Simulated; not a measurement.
# Ni4ScZr, a composed functional: a self-consistent calculation at fixed positions

Program: an electronic-structure code (development build), plane waves with its own PAW datasets. The cell is a crystal's, with a point defect. It was generated, and needn't be a real material.

## Input

Lengths are in Å, energies in eV and positions fractional. Keys for the starting density, mixing and convergence are left out.

```yaml
crystal:
  lattice:
    - [-0.021157, 3.476306, 3.470608]
    - [3.485718, 0.031648, 3.417803]
    - [3.401292, 3.339076, 0.116074]
  atoms:
    - { symbol: Ni, position: [0.649853, 0.600698, 0.611979] }
    - { symbol: Ni, position: [0.148987, 0.615373, 0.695748] }
    - { symbol: Ni, position: [0.521423, 0.633393, 0.219994] }
    - { symbol: Ni, position: [0.652247, 0.098245, 0.600488] }
    - { symbol: Sc, position: [0.964619, 0.989568, 0.017928] }
    - { symbol: Zr, position: [0.26022, 0.280173, 0.237376] }
kpoints:
  mp_grid: { grid: [3, 3, 3], shift: [0, 0, 0] }
magnetization:
  spin_polarized: false
scf:
  occupations: { method: fermi_dirac }
hamiltonian:
  pseudopotentials: { kind: paw }
  xc:
    exchange: pbe
    correlation: pbe
    exx: { coeff: 0.378, omega: 0.143 }
basis:
  ecutwfc: 420
```

## Result

The hybrid ran on the mesh above. Its free energy and density were then corrected to a 5×5×5 mesh, by adding the change that a PBE run showed between the two meshes.

- Free energy: -29670.0893 eV per cell, -4945.0149 eV per atom (its zero depends on the PAW datasets)
- Valence electrons: 95
- k-points at the start of the run: 14
- Spin: not polarised

Electrons near each atom are the smooth valence density's integral over a sphere (radii in Å: Ni 1.38, Sc 1.40, Zr 1.40). The spheres may overlap, only waves up to 11 Å⁻¹ are summed, and the values aren't ionic charges.

| Atom | Electrons |
|---|---|
| Ni 1 | 18.26 |
| Ni 2 | 18.36 |
| Ni 3 | 18.41 |
| Ni 4 | 18.10 |
| Sc 5 | 9.75 |
| Zr 6 | 10.19 |

Long-wave Fourier components of the smooth valence density, as its integral over the cell times exp(-iG·r), in electrons:

| h k l | d, Å | Re | Im |
|---|---|---|---|
| 1 0 0 | 4.019 | -17.0 | 8.65 |
| 1 1 1 | 3.986 | -15.9 | -6.38 |
| 0 1 0 | 3.934 | -15.3 | 14.6 |
| 0 0 1 | 3.807 | -17.9 | 9.80 |
| 0 1 1 | 3.452 | 2.31 | -1.81 |
| 1 0 1 | 3.388 | 6.17 | -1.85 |
| 1 1 0 | 3.382 | 9.61 | 6.10 |
| 1 -1 0 | 2.457 | 6.90 | 12.2 |
| 2 1 1 | 2.456 | 9.36 | 16.9 |
| 1 2 1 | 2.440 | 8.59 | -13.2 |
| 1 0 -1 | 2.393 | 16.7 | -20.7 |
| 1 1 2 | 2.381 | 5.48 | -1.67 |
| 0 1 -1 | 2.336 | 8.91 | 0.11 |
| 0 2 1 | 2.094 | 11.6 | 27.8 |

This state isn't known to be the ground state.
